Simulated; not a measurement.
# S6PdLa2, a composed functional: a self-consistent calculation at fixed positions

Program: an electronic-structure code (development build), plane waves with its own PAW datasets. The cell is a known structure type with other elements put in, at an estimated volume. It was generated, and needn't be a real material.

## Input

Lengths are in Å, energies in eV and positions fractional. Keys for the starting density, mixing and convergence are left out.

```yaml
crystal:
  lattice:
    - [0.0, 3.475634, 0.0]
    - [6.260283, -1.737817, 0.0]
    - [-1.670492, 1.737817, -9.545405]
  atoms:
    - { symbol: S, position: [0.01129, 0.78154, 0.75896] }
    - { symbol: S, position: [0.98871, 0.21846, 0.24104] }
    - { symbol: Pd, position: [0.0, 0.0, 0.0] }
    - { symbol: S, position: [0.78096, 0.68914, 0.12722] }
    - { symbol: S, position: [0.21904, 0.31086, 0.87278] }
    - { symbol: La, position: [0.31514, 0.92395, 0.29367] }
    - { symbol: La, position: [0.68486, 0.07605, 0.70633] }
    - { symbol: S, position: [0.34127, 0.22245, 0.53991] }
    - { symbol: S, position: [0.65873, 0.77755, 0.46009] }
kpoints:
  mp_grid: { grid: [5, 3, 2], shift: [0.5, 0.5, 0.0] }
magnetization:
  spin_polarized: false
scf:
  occupations: { method: fermi_dirac, width: 0.0112 }
  lower_state_search: "off"
hamiltonian:
  pseudopotentials: { kind: paw }
  xc: { exchange: { b88: 0.55, slater: 0.45 }, correlation: vwn5 }
total_charge: 2
basis:
  ecutwfc: 420
```

## Result

- Free energy: -24806.6764 eV per cell, -2756.2974 eV per atom (its zero depends on the PAW datasets)
- Energy extrapolated to zero smearing: -24806.6733 eV per cell
- Valence electrons: 74
- k-points at the start of the run: 16
- Spin: not polarised

Electrons near each atom are the smooth valence density's integral over a sphere (radii in Å: S 1.32, Pd 1.40, La 1.40). The spheres may overlap, only waves up to 11 Å⁻¹ are summed, and the values aren't ionic charges.

| Atom | Electrons |
|---|---|
| S 1 | 5.11 |
| S 2 | 5.11 |
| Pd 3 | 17.06 |
| S 4 | 5.11 |
| S 5 | 5.11 |
| La 6 | 8.52 |
| La 7 | 8.52 |
| S 8 | 5.14 |
| S 9 | 5.14 |

Long-wave Fourier components of the smooth valence density, as its integral over the cell times exp(-iG·r), in electrons:

| h k l | d, Å | Re | Im |
|---|---|---|---|
| 0 0 1 | 9.545 | 9.44 | 0.00 |
| 0 1 0 | 6.167 | 30.7 | 0.00 |
| 0 1 -1 | 5.642 | 1.53 | 0.00 |
| 0 1 1 | 4.815 | 13.5 | 0.00 |
| 0 0 2 | 4.773 | 1.61 | 0.00 |
| 0 1 -2 | 4.135 | 4.68 | 0.00 |
| 0 1 2 | 3.494 | 4.58 | 0.00 |
| 1 0 0 | 3.322 | 12.5 | 0.00 |
| 1 -1 1 | 3.322 | 12.5 | 0.00 |
| 1 0 1 | 3.269 | 15.1 | 0.00 |
| 1 -1 0 | 3.269 | 15.1 | 0.00 |
| 0 0 3 | 3.182 | 9.38 | 0.00 |
| 0 2 -1 | 3.094 | 9.78 | 0.00 |
| 0 2 0 | 3.083 | 2.90 | 0.00 |

This state isn't known to be the ground state.
